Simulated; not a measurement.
# Y4F12, a composed functional: a self-consistent calculation at fixed positions

Program: an electronic-structure code (development build), plane waves with its own PAW datasets. The cell matches entry 4124705 of the Crystallography Open Database, at 1.006 times its volume per atom.

## Input

Lengths are in Å, energies in eV and positions fractional. Keys for the starting density, mixing and convergence are left out.

```yaml
crystal:
  lattice:
    - [6.3654806, 0.0, 0.0]
    - [0.0, 6.86345696, 0.0]
    - [0.0, 0.0, 4.40163014]
  atoms:
    - { symbol: "Y", position: [0.366, 0.25, 0.059] }
    - { symbol: "Y", position: [0.134, 0.75, 0.559] }
    - { symbol: "Y", position: [0.866, 0.25, 0.441] }
    - { symbol: "Y", position: [0.634, 0.75, 0.941] }
    - { symbol: F, position: [0.165, 0.06, 0.363] }
    - { symbol: F, position: [0.335, 0.94, 0.863] }
    - { symbol: F, position: [0.665, 0.44, 0.137] }
    - { symbol: F, position: [0.835, 0.56, 0.637] }
    - { symbol: F, position: [0.835, 0.94, 0.637] }
    - { symbol: F, position: [0.665, 0.06, 0.137] }
    - { symbol: F, position: [0.335, 0.56, 0.863] }
    - { symbol: F, position: [0.165, 0.44, 0.363] }
    - { symbol: F, position: [0.528, 0.25, 0.601] }
    - { symbol: F, position: [0.972, 0.75, 0.101] }
    - { symbol: F, position: [0.028, 0.25, 0.899] }
    - { symbol: F, position: [0.472, 0.75, 0.399] }
kpoints:
  mp_grid: { grid: [3, 3, 4], shift: [0.0, 0.0, 0.5] }
magnetization:
  spin_polarized: false
scf:
  occupations: { method: fermi_dirac }
  lower_state_search: "off"
hamiltonian:
  pseudopotentials: { kind: paw }
  xc:
    exchange: { pbe: { weight: 1.0, kappa: 0.642, mu: 0.164 } }
    correlation: pbesol
basis:
  ecutwfc: 420
```

## Result

- Free energy: -24959.0717 eV per cell, -1559.9420 eV per atom (its zero depends on the PAW datasets)
- Energy extrapolated to zero smearing: -24959.0717 eV per cell
- Valence electrons: 128
- k-points at the start of the run: 8
- Spin: not polarised

Electrons near each atom are the smooth valence density's integral over a sphere (radii in Å: Y 1.40, F 0.96). The spheres may overlap, only waves up to 11 Å⁻¹ are summed, and the values aren't ionic charges.

| Atom | Electrons |
|---|---|
| Y 1 | 8.87 |
| Y 2 | 8.87 |
| Y 3 | 8.87 |
| Y 4 | 8.87 |
| F 5 | 6.75 |
| F 6 | 6.75 |
| F 7 | 6.75 |
| F 8 | 6.75 |
| F 9 | 6.75 |
| F 10 | 6.75 |
| F 11 | 6.75 |
| F 12 | 6.75 |
| F 13 | 6.73 |
| F 14 | 6.73 |
| F 15 | 6.73 |
| F 16 | 6.73 |

Long-wave Fourier components of the smooth valence density, as its integral over the cell times exp(-iG·r), in electrons:

| h k l | d, Å | Re | Im |
|---|---|---|---|
| 0 1 1 | 3.705 | -8.40 | 0.00 |
| 0 1 -1 | 3.705 | 8.40 | 0.00 |
| 1 0 1 | 3.620 | -12.4 | 0.00 |
| 1 0 -1 | 3.620 | -12.4 | 0.00 |
| 0 2 0 | 3.432 | -13.1 | 0.00 |
| 1 1 1 | 3.202 | -9.37 | 0.00 |
| 1 1 -1 | 3.202 | -9.37 | 0.00 |
| 1 -1 1 | 3.202 | 9.37 | 0.00 |
| 1 -1 -1 | 3.202 | 9.37 | 0.00 |
| 2 0 0 | 3.183 | -2.98 | 0.00 |
| 2 1 0 | 2.887 | -1.54 | 0.00 |
| 2 -1 0 | 2.887 | 1.54 | 0.00 |
| 2 0 1 | 2.579 | -16.4 | 0.00 |
| 2 0 -1 | 2.579 | 16.4 | 0.00 |

This state isn't known to be the ground state.
